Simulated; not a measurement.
# Cr2Na4F8, PBEsol: a self-consistent calculation at fixed positions

Program: an electronic-structure code (development build), plane waves with its own PAW datasets. The cell is strained, with displaced atoms. It was generated, and needn't be a real material.

## Input

Lengths are in Å, energies in eV and positions fractional. Keys for the starting density, mixing and convergence are left out.

```yaml
crystal:
  lattice:
    - [3.45372, 0.023791, -0.012371]
    - [0.067857, 9.717362, 0.055978]
    - [-0.311471, 0.031166, 5.845175]
  atoms:
    - { symbol: Cr, position: [0.98361, 0.010743, 0.005631] }
    - { symbol: Cr, position: [0.002534, 0.500033, 0.489491] }
    - { symbol: Na, position: [0.5635, 0.180088, 0.409892] }
    - { symbol: Na, position: [0.493602, 0.673008, 0.083822] }
    - { symbol: Na, position: [0.465696, 0.816616, 0.575916] }
    - { symbol: Na, position: [0.555768, 0.318404, 0.949452] }
    - { symbol: F, position: [0.531355, 0.45727, 0.265828] }
    - { symbol: F, position: [0.440305, 0.951633, 0.241576] }
    - { symbol: F, position: [0.412732, 0.548839, 0.7376] }
    - { symbol: F, position: [0.561172, 0.055064, 0.781208] }
    - { symbol: F, position: [0.035726, 0.195395, 0.140042] }
    - { symbol: F, position: [0.027601, 0.686707, 0.363895] }
    - { symbol: F, position: [0.023621, 0.792381, 0.841616] }
    - { symbol: F, position: [0.022966, 0.326411, 0.611937] }
kpoints:
  mp_grid: { grid: [5, 2, 3], shift: [0.0, 0.0, 0.0] }
magnetization:
  spin_polarized: false
scf:
  occupations: { method: fermi_dirac, width: 0.1365 }
  lower_state_search: "off"
hamiltonian:
  pseudopotentials: { kind: paw }
  xc: pbesol
basis:
  ecutwfc: 420
```

## Result

- Free energy: -19012.1347 eV per cell, -1358.0096 eV per atom (its zero depends on the PAW datasets)
- Energy extrapolated to zero smearing: -19011.5376 eV per cell
- Valence electrons: 120
- k-points at the start of the run: 16
- Spin: not polarised

Electrons near each atom are the smooth valence density's integral over a sphere (radii in Å: Cr 1.40, Na 1.40, F 0.96). The spheres may overlap, only waves up to 11 Å⁻¹ are summed, and the values aren't ionic charges.

| Atom | Electrons |
|---|---|
| Cr 1 | 13.25 |
| Cr 2 | 13.66 |
| Na 3 | 8.28 |
| Na 4 | 8.31 |
| Na 5 | 8.33 |
| Na 6 | 8.28 |
| F 7 | 6.68 |
| F 8 | 6.66 |
| F 9 | 6.67 |
| F 10 | 6.68 |
| F 11 | 6.71 |
| F 12 | 6.71 |
| F 13 | 6.66 |
| F 14 | 6.73 |

Long-wave Fourier components of the smooth valence density, as its integral over the cell times exp(-iG·r), in electrons:

| h k l | d, Å | Re | Im |
|---|---|---|---|
| 0 1 0 | 9.716 | -2.33 | -0.54 |
| 0 0 1 | 5.844 | -0.39 | -3.71 |
| 0 1 1 | 5.033 | 17.8 | -1.84 |
| 0 1 -1 | 4.982 | 23.3 | -2.63 |
| 0 2 0 | 4.858 | 5.86 | -3.27 |
| 0 2 1 | 3.757 | -8.40 | -4.50 |
| 0 2 -1 | 3.715 | 8.30 | -3.07 |
| 1 0 0 | 3.448 | -5.21 | -1.71 |
| 1 1 0 | 3.264 | 7.61 | 2.11 |
| 0 3 0 | 3.239 | 0.99 | -3.72 |
| 1 -1 0 | 3.235 | -9.59 | 3.41 |
| 1 0 -1 | 3.046 | -3.11 | 1.15 |
| 0 0 2 | 2.922 | 9.12 | 0.73 |
| 1 1 -1 | 2.913 | 37.0 | -0.53 |

This state isn't known to be the ground state.
